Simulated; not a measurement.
# W2Cl6, PBEsol with spin-orbit coupling: a self-consistent calculation at fixed positions

Program: an electronic-structure code (development build), plane waves with its own PAW datasets. The cell is a known structure type with other elements put in, at an estimated volume. It was generated, and needn't be a real material.

## Input

Lengths are in Å, energies in eV and positions fractional. Keys for the starting density, mixing and convergence are left out.

```yaml
crystal:
  lattice:
    - [3.030531, 4.847754, 0.0]
    - [3.030531, -4.847754, 0.0]
    - [4.11008, 0.0, -5.957908]
  atoms:
    - { symbol: W, position: [0.1417, 0.8583, 0.0] }
    - { symbol: W, position: [0.8583, 0.1417, 0.0] }
    - { symbol: Cl, position: [0.672, 0.332, 0.777] }
    - { symbol: Cl, position: [0.668, 0.328, 0.223] }
    - { symbol: Cl, position: [0.328, 0.668, 0.223] }
    - { symbol: Cl, position: [0.332, 0.672, 0.777] }
    - { symbol: Cl, position: [0.008, 0.008, 0.726] }
    - { symbol: Cl, position: [0.992, 0.992, 0.274] }
kpoints:
  mp_grid: { grid: [4, 4, 3], shift: [0.0, 0.0, 0.0] }
magnetization:
  noncollinear: true
  spin_orbit: true
scf:
  occupations: { method: gaussian, width: 0.0264 }
hamiltonian:
  pseudopotentials: { kind: paw_fr }
  xc: pbesol
basis:
  ecutwfc: 420
```

## Result

- Free energy: -26931.7279 eV per cell, -3366.4660 eV per atom (its zero depends on the PAW datasets)
- Energy extrapolated to zero smearing: -26931.7273 eV per cell
- Valence electrons: 70
- k-points at the start of the run: 17
- Spin: spinor wavefunctions, with every site's spin moment under 0.01 μB

Electrons near each atom are the smooth valence density's integral over a sphere (radii in Å: W 1.40, Cl 1.28). The spheres may overlap, only waves up to 11 Å⁻¹ are summed, and the values aren't ionic charges.

| Atom | Electrons |
|---|---|
| W 1 | 12.44 |
| W 2 | 12.44 |
| Cl 3 | 6.26 |
| Cl 4 | 6.26 |
| Cl 5 | 6.26 |
| Cl 6 | 6.26 |
| Cl 7 | 6.29 |
| Cl 8 | 6.29 |

Long-wave Fourier components of the smooth valence density, as the integral over the cell of the density times exp(-iG·r), in electrons:

| h k l | d, Å | Re | Im |
|---|---|---|---|
| 0 0 1 | 5.958 | 25.3 | 0.00 |
| 0 1 1 | 4.952 | 10.5 | 0.00 |
| 1 0 1 | 4.952 | 10.5 | 0.00 |
| 1 -1 0 | 4.848 | -5.09 | 0.00 |
| 0 1 0 | 4.436 | 13.0 | 0.00 |
| 1 0 0 | 4.436 | 13.0 | 0.00 |
| 1 -1 1 | 3.760 | -6.45 | 0.00 |
| 1 -1 -1 | 3.760 | -6.45 | 0.00 |
| 0 1 2 | 3.389 | 9.81 | 0.00 |
| 1 0 2 | 3.389 | 9.81 | 0.00 |
| 1 1 1 | 2.982 | 16.9 | 0.00 |
| 0 0 2 | 2.979 | -4.89 | 0.00 |
| 0 1 -1 | 2.921 | 6.62 | 0.00 |
| 1 0 -1 | 2.921 | 6.62 | 0.00 |

A later search on this cell and these settings reached a state 23 meV per atom lower, so the state above isn't the ground state.
